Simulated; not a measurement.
# C4Os2, a composed functional: a self-consistent calculation at fixed positions

Program: an electronic-structure code (development build), plane waves with its own PAW datasets. The cell is a known structure type with other elements put in, then strained and with its atoms displaced. It was generated, and needn't be a real material.

## Input

Lengths are in Å, energies in eV and positions fractional. Keys for the starting density, mixing and convergence are left out.

```yaml
crystal:
  lattice:
    - [4.394407, 0.047165, -0.040091]
    - [0.047165, 4.500522, -0.008681]
    - [-0.028354, -0.006139, 3.222126]
  atoms:
    - { symbol: C, position: [0.32201, 0.333776, 0.993716] }
    - { symbol: C, position: [0.183724, 0.795884, 0.547165] }
    - { symbol: C, position: [0.692916, 0.685787, 0.999285] }
    - { symbol: C, position: [0.834169, 0.166912, 0.519445] }
    - { symbol: Os, position: [0.004206, 0.989741, 0.026054], spin: 2.0 }
    - { symbol: Os, position: [0.499889, 0.528274, 0.531332], spin: 2.0 }
kpoints:
  mp_grid: { grid: [3, 2, 3], shift: [0, 0, 0] }
magnetization:
  spin_polarized: true
scf:
  occupations: { method: fermi_dirac }
hamiltonian:
  pseudopotentials: { kind: paw }
  xc:
    exchange: hjs_pbesol
    correlation: pbesol
    exx: { coeff: 0.289, omega: 0.193 }
basis:
  ecutwfc: 420
```

## Result

The hybrid ran on the mesh above. Its free energy and density were then corrected to a 4×4×6 mesh, by adding the change that a PBEsol run showed between the two meshes.

- Free energy: -23564.3171 eV per cell, -3927.3862 eV per atom (its zero depends on the PAW datasets)
- Valence electrons: 48
- k-points at the start of the run: 10
- Spin: collinear
- Total spin moment of the cell: about -0.2 μB

Electrons near each atom are the smooth valence density's integral over a sphere (radii in Å: C 1.06, Os 1.40). The spheres may overlap, only waves up to 11 Å⁻¹ are summed, and the values aren't ionic charges. The spin moments are the program's own, from other spheres that don't overlap.

| Atom | Electrons | Spin moment, μB |
|---|---|---|
| C 1 | 3.81 | 0.00 |
| C 2 | 4.16 | 0.00 |
| C 3 | 4.07 | 0.00 |
| C 4 | 3.88 | 0.00 |
| Os 5 | 15.98 | -0.01 |
| Os 6 | 16.11 | -0.09 |

Long-wave Fourier components of the smooth valence density, as its integral over the cell times exp(-iG·r), in electrons:

| h k l | d, Å | Re | Im |
|---|---|---|---|
| 0 1 0 | 4.500 | -0.15 | 3.42 |
| 1 0 0 | 4.393 | 0.37 | -0.39 |
| 0 0 1 | 3.222 | 0.18 | 1.51 |
| 1 1 0 | 3.177 | 20.7 | -0.71 |
| 1 -1 0 | 3.111 | 20.3 | 1.45 |
| 0 1 -1 | 2.624 | 12.5 | 1.71 |
| 1 0 -1 | 2.620 | 11.7 | 2.57 |
| 0 1 1 | 2.615 | 11.4 | -3.40 |
| 1 0 1 | 2.576 | 12.1 | -2.43 |
| 1 1 -1 | 2.280 | -4.93 | 0.50 |
| 0 2 0 | 2.250 | 8.13 | -1.68 |
| 1 -1 -1 | 2.249 | 5.08 | -1.91 |
| 1 1 1 | 2.245 | -4.43 | 2.14 |
| 1 -1 1 | 2.227 | 4.63 | -2.03 |

This state isn't known to be the ground state.
